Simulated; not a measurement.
# CoPb2, PBE: a self-consistent calculation at fixed positions

Program: an electronic-structure code (development build), plane waves with its own PAW datasets. The cell is a known structure type with other elements put in, then strained and with its atoms displaced. It was generated, and needn't be a real material.

## Input

Lengths are in Å, energies in eV and positions fractional. Keys for the starting density, mixing and convergence are left out.

```yaml
crystal:
  lattice:
    - [3.616236, 0.000386, 0.021932]
    - [-1.807784, 3.340802, -0.058613]
    - [-1.772487, 1.024367, 5.907451]
  atoms:
    - { symbol: Co, position: [0.018668, 0.015312, 0.031484] }
    - { symbol: Pb, position: [0.645653, 0.44337, 0.756456] }
    - { symbol: Pb, position: [0.343736, 0.558629, 0.187094] }
kpoints:
  mp_grid: { grid: [6, 5, 3], shift: [0.0, 0.5, 0.5] }
magnetization:
  spin_polarized: false
scf:
  occupations: { method: fermi_dirac }
  lower_state_search: "off"
hamiltonian:
  pseudopotentials: { kind: paw }
  xc: pbe
basis:
  ecutwfc: 420
```

## Result

- Free energy: -28936.3563 eV per cell, -9645.4521 eV per atom (its zero depends on the PAW datasets)
- Energy extrapolated to zero smearing: -28936.3199 eV per cell
- Valence electrons: 45
- k-points at the start of the run: 46
- Spin: not polarised

Electrons near each atom are the smooth valence density's integral over a sphere (radii in Å: Co 1.39, Pb 1.40). The spheres may overlap, only waves up to 11 Å⁻¹ are summed, and the values aren't ionic charges.

| Atom | Electrons |
|---|---|
| Co 1 | 17.30 |
| Pb 2 | 12.09 |
| Pb 3 | 12.44 |

Long-wave Fourier components of the smooth valence density, as its integral over the cell times exp(-iG·r), in electrons:

| h k l | d, Å | Re | Im |
|---|---|---|---|
| 0 0 1 | 5.932 | 20.3 | -2.21 |
| 0 1 0 | 3.300 | -2.05 | -1.20 |
| 1 0 0 | 3.129 | 3.80 | -1.83 |
| 1 -1 -1 | 3.117 | -0.90 | 4.18 |
| 0 1 1 | 3.097 | 14.5 | -3.42 |
| 1 -1 0 | 3.018 | 16.6 | -0.09 |
| 1 0 -1 | 2.998 | 22.5 | -0.42 |
| 0 0 2 | 2.966 | -0.96 | -9.53 |
| 0 1 -1 | 2.709 | 4.74 | 2.54 |
| 1 0 1 | 2.583 | -0.25 | -6.05 |
| 1 -1 -2 | 2.557 | 3.18 | 6.73 |
| 0 1 2 | 2.401 | 20.4 | -1.33 |
| 1 -1 1 | 2.401 | 21.8 | 0.07 |
| 1 0 -2 | 2.376 | 19.8 | -0.09 |

This state isn't known to be the ground state.
